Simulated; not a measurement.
# Dy4In2Ge4, PBE: a self-consistent calculation at fixed positions

Program: an electronic-structure code (development build), plane waves with its own PAW datasets. The cell matches entry 4000652 of the Crystallography Open Database, at 1.024 times its volume per atom.

## Input

Lengths are in Å, energies in eV and positions fractional. Keys for the starting density, mixing and convergence are left out.

```yaml
crystal:
  lattice:
    - [7.353753, 0.0, 0.0]
    - [0.0, 7.353753, 0.0]
    - [0.0, 0.0, 4.202346]
  atoms:
    - { symbol: Dy, position: [0.17813, 0.67813, 0.5] }
    - { symbol: Dy, position: [0.32187, 0.17813, 0.5] }
    - { symbol: Dy, position: [0.82187, 0.32187, 0.5] }
    - { symbol: Dy, position: [0.67813, 0.82187, 0.5] }
    - { symbol: In, position: [0.0, 0.0, 0.0] }
    - { symbol: In, position: [0.5, 0.5, 0.0] }
    - { symbol: Ge, position: [0.37847, 0.87847, 0.0] }
    - { symbol: Ge, position: [0.12153, 0.37847, 0.0] }
    - { symbol: Ge, position: [0.62153, 0.12153, 0.0] }
    - { symbol: Ge, position: [0.87847, 0.62153, 0.0] }
kpoints:
  mp_grid: { grid: [3, 3, 4], shift: [0.5, 0.5, 0.0] }
magnetization:
  spin_polarized: false
scf:
  occupations: { method: fermi_dirac }
  lower_state_search: "off"
hamiltonian:
  pseudopotentials: { kind: paw }
  xc: pbe
basis:
  ecutwfc: 420
```

## Result

- Free energy: -70789.8400 eV per cell, -7078.9840 eV per atom (its zero depends on the PAW datasets)
- Energy extrapolated to zero smearing: -70788.3057 eV per cell
- Valence electrons: 162
- k-points at the start of the run: 9
- Spin: not polarised

Electrons near each atom are the smooth valence density's integral over a sphere (radii in Å: Dy 1.40, In 1.40, Ge 1.40). The spheres may overlap, only waves up to 11 Å⁻¹ are summed, and the values aren't ionic charges.

| Atom | Electrons |
|---|---|
| Dy 1 | 17.93 |
| Dy 2 | 17.93 |
| Dy 3 | 17.93 |
| Dy 4 | 17.93 |
| In 5 | 11.42 |
| In 6 | 11.42 |
| Ge 7 | 13.10 |
| Ge 8 | 13.10 |
| Ge 9 | 13.10 |
| Ge 10 | 13.10 |

Long-wave Fourier components of the smooth valence density, as its integral over the cell times exp(-iG·r), in electrons:

| h k l | d, Å | Re | Im |
|---|---|---|---|
| 1 1 0 | 5.200 | -17.0 | 0.00 |
| 1 -1 0 | 5.200 | -17.0 | 0.00 |
| 0 0 1 | 4.202 | 3.00 | 0.00 |
| 0 2 0 | 3.677 | -16.0 | 0.00 |
| 2 0 0 | 3.677 | -16.0 | 0.00 |
| 1 2 0 | 3.289 | -9.69 | 0.00 |
| 1 -2 0 | 3.289 | 9.69 | 0.00 |
| 2 1 0 | 3.289 | 9.69 | 0.00 |
| 2 -1 0 | 3.289 | -9.69 | 0.00 |
| 1 1 1 | 3.268 | 5.26 | 0.00 |
| 1 1 -1 | 3.268 | 5.26 | 0.00 |
| 1 -1 1 | 3.268 | 5.26 | 0.00 |
| 1 -1 -1 | 3.268 | 5.26 | 0.00 |
| 0 2 1 | 2.767 | 45.0 | 0.00 |

This state isn't known to be the ground state.
